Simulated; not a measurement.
# F2Ba2O2Pd, r2SCAN with spin-orbit coupling: a self-consistent calculation at fixed positions

Program: an electronic-structure code (development build), plane waves with its own PAW datasets. The cell is strained, with displaced atoms. It was generated, and needn't be a real material.

## Input

Lengths are in Å, energies in eV and positions fractional. Keys for the starting density, mixing and convergence are left out.

```yaml
crystal:
  lattice:
    - [0.058522, 4.193634, 0.081855]
    - [4.236125, 0.058522, -0.03654]
    - [2.209311, 1.987216, -7.223679]
  atoms:
    - { symbol: F, position: [0.718347, 0.235859, 0.515148] }
    - { symbol: F, position: [0.27666, 0.740252, 0.516331] }
    - { symbol: Ba, position: [0.408457, 0.327814, 0.305421] }
    - { symbol: Ba, position: [0.61022, 0.7222, 0.710083] }
    - { symbol: O, position: [0.505474, 0.041177, 0.992463] }
    - { symbol: O, position: [0.988031, 0.540029, 0.005187] }
    - { symbol: Pd, position: [0.996137, 0.975378, 0.029433], spin: 1, spin_axis: [0.28285, 0.25441, -0.92481] }
kpoints:
  mp_grid: { grid: [5, 5, 3], shift: [0.0, 0.5, 0.0] }
magnetization:
  noncollinear: true
  spin_orbit: true
scf:
  occupations: { method: cold, width: 0.0283 }
hamiltonian:
  pseudopotentials: { kind: paw_fr }
  xc: r2scan
basis:
  ecutwfc: 500
```

## Result

- Free energy: -21643.6061 eV per cell, -3091.9437 eV per atom (its zero depends on the PAW datasets)
- Energy extrapolated to zero smearing: -21643.6061 eV per cell
- Valence electrons: 64
- k-points at the start of the run: 75
- Spin: spinor wavefunctions, with every site's spin moment under 0.01 μB

Electrons near each atom are the smooth valence density's integral over a sphere (radii in Å: F 0.96, Ba 1.40, O 0.95, Pd 1.40). The spheres may overlap, only waves up to 11 Å⁻¹ are summed, and the values aren't ionic charges.

| Atom | Electrons |
|---|---|
| F 1 | 6.81 |
| F 2 | 6.78 |
| Ba 3 | 7.42 |
| Ba 4 | 7.48 |
| O 5 | 5.57 |
| O 6 | 5.62 |
| Pd 7 | 17.36 |

Long-wave Fourier components of the smooth valence density, as the integral over the cell of the density times exp(-iG·r), in electrons:

| h k l | d, Å | Re | Im |
|---|---|---|---|
| 0 0 1 | 7.241 | 9.78 | -1.37 |
| 0 1 1 | 4.084 | 5.29 | 1.66 |
| 1 0 0 | 4.068 | 2.99 | 1.42 |
| 0 1 0 | 4.045 | 10.4 | 2.73 |
| 1 0 1 | 3.984 | 12.4 | -1.92 |
| 0 0 2 | 3.621 | 26.4 | -6.22 |
| 1 0 -1 | 3.227 | 20.3 | 3.68 |
| 0 1 2 | 3.212 | 18.3 | -3.54 |
| 0 1 -1 | 3.155 | 18.6 | 2.81 |
| 1 0 2 | 3.105 | 16.3 | -5.06 |
| 1 1 1 | 3.021 | -1.33 | 0.26 |
| 1 -1 0 | 2.937 | -2.58 | -2.77 |
| 1 1 0 | 2.804 | 11.1 | 5.36 |
| 1 1 2 | 2.773 | 11.1 | -0.80 |

This state isn't known to be the ground state.
